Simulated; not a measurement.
# Li5PrBi2Ge2Al2, LDA: a self-consistent calculation at fixed positions

Program: an electronic-structure code (development build), plane waves with its own PAW datasets. The cell is a stack of two films. It was generated, and needn't be a real material.

## Input

Lengths are in Å, energies in eV and positions fractional. Keys for the starting density, mixing and convergence are left out.

```yaml
crystal:
  lattice:
    - [4.39833, -0.009402, 0.152298]
    - [2.191021, 3.9081, -0.007611]
    - [0.517084, -0.328378, 15.262202]
  atoms:
    - { symbol: Li, position: [0.303733, 0.897188, 0.421287] }
    - { symbol: Li, position: [0.638852, 0.236323, 0.271351] }
    - { symbol: Li, position: [0.037731, 0.532016, 0.329348] }
    - { symbol: Pr, position: [0.018205, 0.595676, 0.061359] }
    - { symbol: Bi, position: [0.339511, 0.912465, 0.202408] }
    - { symbol: Bi, position: [0.699642, 0.231952, 0.472409] }
    - { symbol: Ge, position: [0.764131, 0.294816, 0.6725] }
    - { symbol: Ge, position: [0.079751, 0.667568, 0.877116] }
    - { symbol: Li, position: [0.163977, 0.665643, 0.713596] }
    - { symbol: Li, position: [0.525837, 0.938252, 0.930389] }
    - { symbol: Al, position: [0.452547, 0.970954, 0.626604] }
    - { symbol: Al, position: [0.767346, 0.331123, 0.828829] }
kpoints:
  mp_grid: { grid: [5, 5, 2], shift: [0.0, 0.5, 0.0] }
magnetization:
  spin_polarized: false
scf:
  occupations: { method: fermi_dirac }
  lower_state_search: "off"
hamiltonian:
  pseudopotentials: { kind: paw }
  xc: lda
basis:
  ecutwfc: 420
```

## Result

- Free energy: -41390.5293 eV per cell, -3449.2108 eV per atom (its zero depends on the PAW datasets)
- Energy extrapolated to zero smearing: -41390.2211 eV per cell
- Valence electrons: 92
- k-points at the start of the run: 26
- Spin: not polarised

Electrons near each atom are the smooth valence density's integral over a sphere (radii in Å: Li 1.40, Pr 1.40, Bi 1.40, Ge 1.40, Al 1.40). The spheres may overlap, only waves up to 11 Å⁻¹ are summed, and the values aren't ionic charges.

| Atom | Electrons |
|---|---|
| Li 1 | 2.91 |
| Li 2 | 2.79 |
| Li 3 | 2.54 |
| Pr 4 | 10.41 |
| Bi 5 | 13.01 |
| Bi 6 | 12.95 |
| Ge 7 | 13.12 |
| Ge 8 | 13.14 |
| Li 9 | 2.99 |
| Li 10 | 2.91 |
| Al 11 | 1.90 |
| Al 12 | 2.06 |

Long-wave Fourier components of the smooth valence density, as its integral over the cell times exp(-iG·r), in electrons:

| h k l | d, Å | Re | Im |
|---|---|---|---|
| 0 0 1 | 15.225 | 1.91 | 2.34 |
| 0 0 2 | 7.612 | -2.09 | -2.74 |
| 0 0 3 | 5.075 | -7.23 | 2.03 |
| 0 1 0 | 3.910 | -3.87 | 0.13 |
| 1 0 0 | 3.832 | 7.83 | 4.19 |
| 0 1 -1 | 3.827 | -11.2 | 37.4 |
| 1 1 0 | 3.825 | 12.5 | 6.90 |
| 0 0 4 | 3.806 | -3.81 | 20.9 |
| 1 0 1 | 3.789 | 1.64 | -8.19 |
| 0 1 1 | 3.749 | -1.29 | 13.9 |
| 1 1 1 | 3.744 | -30.1 | 17.2 |
| 1 1 -1 | 3.676 | -9.10 | -1.99 |
| 1 0 -1 | 3.647 | 23.9 | -27.4 |
| 0 1 -2 | 3.540 | 4.90 | 0.47 |

This state isn't known to be the ground state.
